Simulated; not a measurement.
# K2Al2F8, PBE: a self-consistent calculation at fixed positions

Program: an electronic-structure code (development build), plane waves with its own PAW datasets. The cell matches entry 1000127 of the Crystallography Open Database, at 1.042 times its volume per atom.

## Input

Lengths are in Å, energies in eV and positions fractional. Keys for the starting density, mixing and convergence are left out.

```yaml
crystal:
  lattice:
    - [5.112498, 0.0, 0.0]
    - [0.0, 5.112498, 0.0]
    - [0.0, 0.0, 6.241907]
  atoms:
    - { symbol: K, position: [0.0, 0.5, 0.5] }
    - { symbol: K, position: [0.5, 0.0, 0.5] }
    - { symbol: Al, position: [0.0, 0.0, 0.0] }
    - { symbol: Al, position: [0.5, 0.5, 0.0] }
    - { symbol: F, position: [0.0, 0.0, 0.2859] }
    - { symbol: F, position: [0.5, 0.5, 0.7141] }
    - { symbol: F, position: [0.0, 0.0, 0.7141] }
    - { symbol: F, position: [0.5, 0.5, 0.2859] }
    - { symbol: F, position: [0.294, 0.794, 0.0] }
    - { symbol: F, position: [0.206, 0.294, 0.0] }
    - { symbol: F, position: [0.706, 0.206, 0.0] }
    - { symbol: F, position: [0.794, 0.706, 0.0] }
kpoints:
  mp_grid: { grid: [4, 4, 3], shift: [0.0, 0.0, 0.0] }
magnetization:
  spin_polarized: false
scf:
  occupations: { method: fermi_dirac }
  lower_state_search: "off"
hamiltonian:
  pseudopotentials: { kind: paw }
  xc: pbe
basis:
  ecutwfc: 420
```

## Result

- Free energy: -10635.3387 eV per cell, -886.2782 eV per atom (its zero depends on the PAW datasets)
- Energy extrapolated to zero smearing: -10635.3387 eV per cell
- Valence electrons: 80
- k-points at the start of the run: 12
- Spin: not polarised

Electrons near each atom are the smooth valence density's integral over a sphere (radii in Å: K 1.40, Al 1.40, F 0.96). The spheres may overlap, only waves up to 11 Å⁻¹ are summed, and the values aren't ionic charges.

| Atom | Electrons |
|---|---|
| K 1 | 7.80 |
| K 2 | 7.80 |
| Al 3 | 4.51 |
| Al 4 | 4.51 |
| F 5 | 6.76 |
| F 6 | 6.76 |
| F 7 | 6.76 |
| F 8 | 6.76 |
| F 9 | 6.81 |
| F 10 | 6.81 |
| F 11 | 6.81 |
| F 12 | 6.81 |

Long-wave Fourier components of the smooth valence density, as its integral over the cell times exp(-iG·r), in electrons:

| h k l | d, Å | Re | Im |
|---|---|---|---|
| 0 0 1 | 6.242 | 9.32 | 0.00 |
| 1 1 0 | 3.615 | 12.1 | 0.00 |
| 1 -1 0 | 3.615 | 12.1 | 0.00 |
| 1 1 1 | 3.128 | 4.63 | 0.00 |
| 1 1 -1 | 3.128 | 4.63 | 0.00 |
| 1 -1 1 | 3.128 | 4.63 | 0.00 |
| 1 -1 -1 | 3.128 | 4.63 | 0.00 |
| 0 0 2 | 3.121 | 13.4 | 0.00 |
| 0 2 0 | 2.556 | 11.9 | 0.00 |
| 2 0 0 | 2.556 | 11.9 | 0.00 |
| 0 2 1 | 2.366 | -27.9 | 0.00 |
| 0 2 -1 | 2.366 | -27.9 | 0.00 |
| 2 0 1 | 2.366 | -27.9 | 0.00 |
| 2 0 -1 | 2.366 | -27.9 | 0.00 |

This state isn't known to be the ground state.
